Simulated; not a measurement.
# H6FeZn2, PBE: a self-consistent calculation at fixed positions

Program: an electronic-structure code (development build), plane waves with its own PAW datasets. The cell is a known structure type with other elements put in, then strained and with its atoms displaced. It was generated, and needn't be a real material.

## Input

Lengths are in Å, energies in eV and positions fractional. Keys for the starting density, mixing and convergence are left out.

```yaml
crystal:
  lattice:
    - [0.018179, 3.110159, 3.116705]
    - [3.094148, 0.065506, 3.069378]
    - [3.140034, 3.108717, 0.01962]
  atoms:
    - { symbol: H, position: [0.765991, 0.227479, 0.247166] }
    - { symbol: H, position: [0.253122, 0.750925, 0.237885] }
    - { symbol: H, position: [0.242855, 0.76272, 0.761579] }
    - { symbol: H, position: [0.74225, 0.242363, 0.757232] }
    - { symbol: H, position: [0.229706, 0.255525, 0.75529] }
    - { symbol: H, position: [0.760207, 0.756959, 0.251938] }
    - { symbol: Fe, position: [0.007301, 0.987628, 0.000169] }
    - { symbol: Zn, position: [0.250476, 0.265047, 0.242586] }
    - { symbol: Zn, position: [0.75237, 0.756525, 0.742942] }
kpoints:
  mp_grid: { grid: [5, 5, 5], shift: [0.0, 0.0, 0.0] }
magnetization:
  spin_polarized: false
scf:
  occupations: { method: fermi_dirac }
  lower_state_search: "off"
hamiltonian:
  pseudopotentials: { kind: paw }
  xc: pbe
basis:
  ecutwfc: 420
```

## Result

- Free energy: -11212.7127 eV per cell, -1245.8570 eV per atom (its zero depends on the PAW datasets)
- Energy extrapolated to zero smearing: -11212.7126 eV per cell
- Valence electrons: 46
- k-points at the start of the run: 63
- Spin: not polarised

Electrons near each atom are the smooth valence density's integral over a sphere (radii in Å: H 0.66, Fe 1.40, Zn 1.40). The spheres may overlap, only waves up to 11 Å⁻¹ are summed, and the values aren't ionic charges.

| Atom | Electrons |
|---|---|
| H 1 | 0.71 |
| H 2 | 0.72 |
| H 3 | 0.74 |
| H 4 | 0.69 |
| H 5 | 0.71 |
| H 6 | 0.73 |
| Fe 7 | 17.37 |
| Zn 8 | 11.25 |
| Zn 9 | 11.25 |

Long-wave Fourier components of the smooth valence density, as its integral over the cell times exp(-iG·r), in electrons:

| h k l | d, Å | Re | Im |
|---|---|---|---|
| 1 1 1 | 3.607 | 13.3 | 0.38 |
| 1 0 0 | 3.579 | 13.0 | -0.59 |
| 0 0 1 | 3.576 | 12.9 | -0.01 |
| 0 1 0 | 3.506 | 12.2 | 1.03 |
| 0 1 1 | 3.107 | -4.03 | 1.27 |
| 1 1 0 | 3.083 | -3.96 | 1.76 |
| 1 0 1 | 3.076 | -4.01 | -1.29 |
| 1 1 2 | 2.209 | 22.0 | 0.40 |
| 2 1 1 | 2.201 | 21.9 | -0.81 |
| 1 0 -1 | 2.199 | 21.8 | -1.21 |
| 1 2 1 | 2.178 | 21.6 | -0.25 |
| 1 -1 0 | 2.163 | 21.5 | -0.17 |
| 0 1 -1 | 2.154 | 21.4 | -0.77 |
| 0 1 2 | 1.883 | 7.96 | 0.59 |

This state isn't known to be the ground state.
